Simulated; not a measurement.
# Yb4Ge4Ir4, PBE: a self-consistent calculation at fixed positions

Program: an electronic-structure code (development build), plane waves with its own PAW datasets. The cell is strained, with displaced atoms. It was generated, and needn't be a real material.

## Input

Lengths are in Å, energies in eV and positions fractional. Keys for the starting density, mixing and convergence are left out.

```yaml
crystal:
  lattice:
    - [6.860946, 0.005479, 0.023553]
    - [0.003442, 4.253144, 0.001429]
    - [0.026574, 0.002566, 7.711216]
  atoms:
    - { symbol: Yb, position: [0.986462, 0.259172, 0.694563] }
    - { symbol: Yb, position: [0.511639, 0.762899, 0.181808] }
    - { symbol: Yb, position: [0.496821, 0.253091, 0.812964] }
    - { symbol: Yb, position: [0.013024, 0.760396, 0.306514] }
    - { symbol: Ge, position: [0.213826, 0.245862, 0.115405] }
    - { symbol: Ge, position: [0.287051, 0.746529, 0.611119] }
    - { symbol: Ge, position: [0.706698, 0.24913, 0.388007] }
    - { symbol: Ge, position: [0.791026, 0.750595, 0.886386] }
    - { symbol: Ir, position: [0.338059, 0.258998, 0.440515] }
    - { symbol: Ir, position: [0.160852, 0.742651, 0.938916] }
    - { symbol: Ir, position: [0.835378, 0.253391, 0.054392] }
    - { symbol: Ir, position: [0.661031, 0.747581, 0.564931] }
kpoints:
  mp_grid: { grid: [3, 4, 3], shift: [0.0, 0.0, 0.5] }
magnetization:
  spin_polarized: false
scf:
  occupations: { method: fermi_dirac }
  lower_state_search: "off"
hamiltonian:
  pseudopotentials: { kind: paw }
  xc: pbe
basis:
  ecutwfc: 420
```

## Result

- Free energy: -120110.3278 eV per cell, -10009.1940 eV per atom (its zero depends on the PAW datasets)
- Energy extrapolated to zero smearing: -120110.0407 eV per cell
- Valence electrons: 220
- k-points at the start of the run: 19
- Spin: not polarised

Electrons near each atom are the smooth valence density's integral over a sphere (radii in Å: Yb 1.40, Ge 1.40, Ir 1.40). The spheres may overlap, only waves up to 11 Å⁻¹ are summed, and the values aren't ionic charges.

| Atom | Electrons |
|---|---|
| Yb 1 | 22.13 |
| Yb 2 | 22.10 |
| Yb 3 | 22.13 |
| Yb 4 | 22.10 |
| Ge 5 | 13.23 |
| Ge 6 | 13.25 |
| Ge 7 | 13.22 |
| Ge 8 | 13.33 |
| Ir 9 | 16.04 |
| Ir 10 | 16.04 |
| Ir 11 | 16.05 |
| Ir 12 | 16.04 |

Long-wave Fourier components of the smooth valence density, as its integral over the cell times exp(-iG·r), in electrons:

| h k l | d, Å | Re | Im |
|---|---|---|---|
| 0 0 1 | 7.711 | 2.51 | 1.30 |
| 1 0 0 | 6.861 | -0.54 | 1.16 |
| 1 0 1 | 5.143 | 3.30 | 1.53 |
| 1 0 -1 | 5.108 | 8.15 | 0.77 |
| 0 1 0 | 4.253 | -0.31 | -0.07 |
| 0 0 2 | 3.856 | -11.7 | -0.48 |
| 0 1 1 | 3.725 | 23.2 | -3.71 |
| 0 1 -1 | 3.723 | -21.5 | 4.53 |
| 1 1 0 | 3.618 | 0.55 | 1.63 |
| 1 -1 0 | 3.612 | -2.23 | -0.35 |
| 2 0 0 | 3.430 | 13.1 | -2.23 |
| 1 0 2 | 3.371 | -13.3 | 1.28 |
| 1 0 -2 | 3.351 | 7.81 | -2.08 |
| 1 1 1 | 3.280 | 2.58 | -0.42 |

This state isn't known to be the ground state.
